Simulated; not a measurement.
# Na4Mg2Sb2, a composed functional: a self-consistent calculation at fixed positions

Program: an electronic-structure code (development build), plane waves with its own PAW datasets. The cell is a known structure type with other elements put in, then strained and with its atoms displaced. It was generated, and needn't be a real material.

## Input

Lengths are in Å, energies in eV and positions fractional. Keys for the starting density, mixing and convergence are left out.

```yaml
crystal:
  lattice:
    - [5.35939, -0.136477, -0.036895]
    - [-2.797887, 4.482011, 0.07209]
    - [-0.073773, 0.123855, 9.99369]
  atoms:
    - { symbol: Na, position: [0.370491, 0.68551, 0.60656] }
    - { symbol: Na, position: [0.568737, 0.205516, 0.056611] }
    - { symbol: Na, position: [0.342428, 0.686539, 0.946672] }
    - { symbol: Na, position: [0.650209, 0.352005, 0.409494] }
    - { symbol: Mg, position: [0.916043, 0.91872, 0.270553] }
    - { symbol: Mg, position: [0.032557, 0.061386, 0.734026] }
    - { symbol: Sb, position: [0.393786, 0.628184, 0.298254] }
    - { symbol: Sb, position: [0.690208, 0.317432, 0.790088] }
kpoints:
  mp_grid: { grid: [4, 4, 2], shift: [0.5, 0.0, 0.0] }
magnetization:
  spin_polarized: false
scf:
  occupations: { method: fermi_dirac, width: 0.0851 }
  lower_state_search: "off"
hamiltonian:
  pseudopotentials: { kind: paw }
  xc: { exchange: r2scan, correlation: pbesol }
basis:
  ecutwfc: 500
```

## Result

- Free energy: -22835.9553 eV per cell, -2854.4944 eV per atom (its zero depends on the PAW datasets)
- Energy extrapolated to zero smearing: -22835.8992 eV per cell
- Valence electrons: 86
- k-points at the start of the run: 16
- Spin: not polarised

Electrons near each atom are the smooth valence density's integral over a sphere (radii in Å: Na 1.40, Mg 1.40, Sb 1.40). The spheres may overlap, only waves up to 11 Å⁻¹ are summed, and the values aren't ionic charges.

| Atom | Electrons |
|---|---|
| Na 1 | 8.23 |
| Na 2 | 8.30 |
| Na 3 | 8.22 |
| Na 4 | 8.30 |
| Mg 5 | 8.97 |
| Mg 6 | 8.73 |
| Sb 7 | 13.27 |
| Sb 8 | 13.16 |

Long-wave Fourier components of the smooth valence density, as its integral over the cell times exp(-iG·r), in electrons:

| h k l | d, Å | Re | Im |
|---|---|---|---|
| 0 0 1 | 9.991 | -0.72 | 0.79 |
| 0 0 2 | 4.995 | -20.2 | 12.5 |
| 1 -1 0 | 4.685 | -5.14 | 5.25 |
| 1 0 0 | 4.474 | -19.0 | 3.62 |
| 0 1 0 | 4.408 | -6.38 | -0.66 |
| 1 -1 -1 | 4.282 | -13.9 | 4.81 |
| 1 -1 1 | 4.203 | -3.21 | -13.6 |
| 1 0 1 | 4.085 | -3.96 | 6.14 |
| 1 0 -1 | 4.082 | -1.19 | -5.01 |
| 0 1 1 | 4.069 | 17.0 | -3.33 |
| 0 1 -1 | 3.998 | -7.46 | -7.94 |
| 1 -1 -2 | 3.460 | -20.3 | -3.07 |
| 1 -1 2 | 3.377 | -13.7 | -5.14 |
| 0 1 2 | 3.345 | -5.10 | -9.30 |

This state isn't known to be the ground state.
